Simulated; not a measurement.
# TmNdS2, LDA: a self-consistent calculation at fixed positions

Program: an electronic-structure code (development build), plane waves with its own PAW datasets. The cell is a known structure type with other elements put in, then strained and with its atoms displaced. It was generated, and needn't be a real material.

## Input

Lengths are in Å, energies in eV and positions fractional. Keys for the starting density, mixing and convergence are left out.

```yaml
crystal:
  lattice:
    - [3.966377, 0.008092, 0.025489]
    - [-1.97618, 3.496032, -0.053499]
    - [-1.936154, 1.08012, 7.222109]
  atoms:
    - { symbol: Tm, position: [0.019712, 0.000365, 0.023583], spin: 2, spin_axis: [-0.25628, 0.14297, 0.95597] }
    - { symbol: Nd, position: [0.530063, 0.494803, 0.49346], spin: -3, spin_axis: [-0.25628, 0.14297, 0.95597] }
    - { symbol: S, position: [0.262409, 0.780382, 0.710744] }
    - { symbol: S, position: [0.742835, 0.179094, 0.306571] }
kpoints:
  mp_grid: { grid: [5, 5, 3], shift: [0.5, 0.5, 0.5] }
magnetization:
  noncollinear: true
  spin_orbit: false
scf:
  occupations: { method: gaussian, width: 0.2241 }
hamiltonian:
  pseudopotentials: { kind: paw }
  xc: lda
basis:
  ecutwfc: 420
```

## Result

- Free energy: -21572.4949 eV per cell, -5393.1237 eV per atom (its zero depends on the PAW datasets)
- Energy extrapolated to zero smearing: -21572.2151 eV per cell
- Valence electrons: 49
- k-points at the start of the run: 38
- Spin: spinor wavefunctions
- Total spin moment of the cell: about (0.7, -0.4, -2.4) μB

Electrons near each atom are the smooth valence density's integral over a sphere (radii in Å: Tm 1.40, Nd 1.40, S 1.32). The spheres may overlap, only waves up to 11 Å⁻¹ are summed, and the values aren't ionic charges. The spin moments are the program's own, under a smooth weight round each atom that overlaps its neighbours', so an atom can show some of a neighbour's spin and they needn't add up to the total.

| Atom | Electrons | Spin moment (x, y, z), μB |
|---|---|---|
| Tm 1 | 20.75 | -0.27, 0.15, 1.02 |
| Nd 2 | 11.72 | 0.78, -0.44, -2.92 |
| S 3 | 5.32 | 0.00, 0.00, 0.01 |
| S 4 | 5.45 | 0.01, 0.00, -0.02 |

Long-wave Fourier components of the smooth valence density, as its integral over the cell times exp(-iG·r), in electrons:

| h k l | d, Å | Re | Im |
|---|---|---|---|
| 0 0 1 | 7.247 | 5.75 | -3.43 |
| 0 0 2 | 3.623 | 19.0 | -3.80 |
| 0 1 0 | 3.467 | 11.3 | -0.02 |
| 1 0 0 | 3.414 | 8.83 | -0.65 |
| 1 -1 -1 | 3.390 | 9.77 | 2.42 |
| 0 1 1 | 3.309 | 17.7 | -2.40 |
| 1 -1 0 | 3.305 | 17.8 | -2.78 |
| 1 0 -1 | 3.295 | 18.0 | -1.52 |
| 0 1 -1 | 2.974 | 26.3 | 3.01 |
| 1 0 1 | 2.916 | 26.2 | -5.46 |
| 1 -1 -2 | 2.880 | 25.8 | 0.65 |
| 1 -1 1 | 2.730 | 11.0 | -3.39 |
| 1 0 -2 | 2.706 | 11.8 | 4.36 |
| 0 1 2 | 2.696 | 9.70 | -5.00 |

This state isn't known to be the ground state. An open f shell has many self-consistent states, and a run often ends in a higher one.
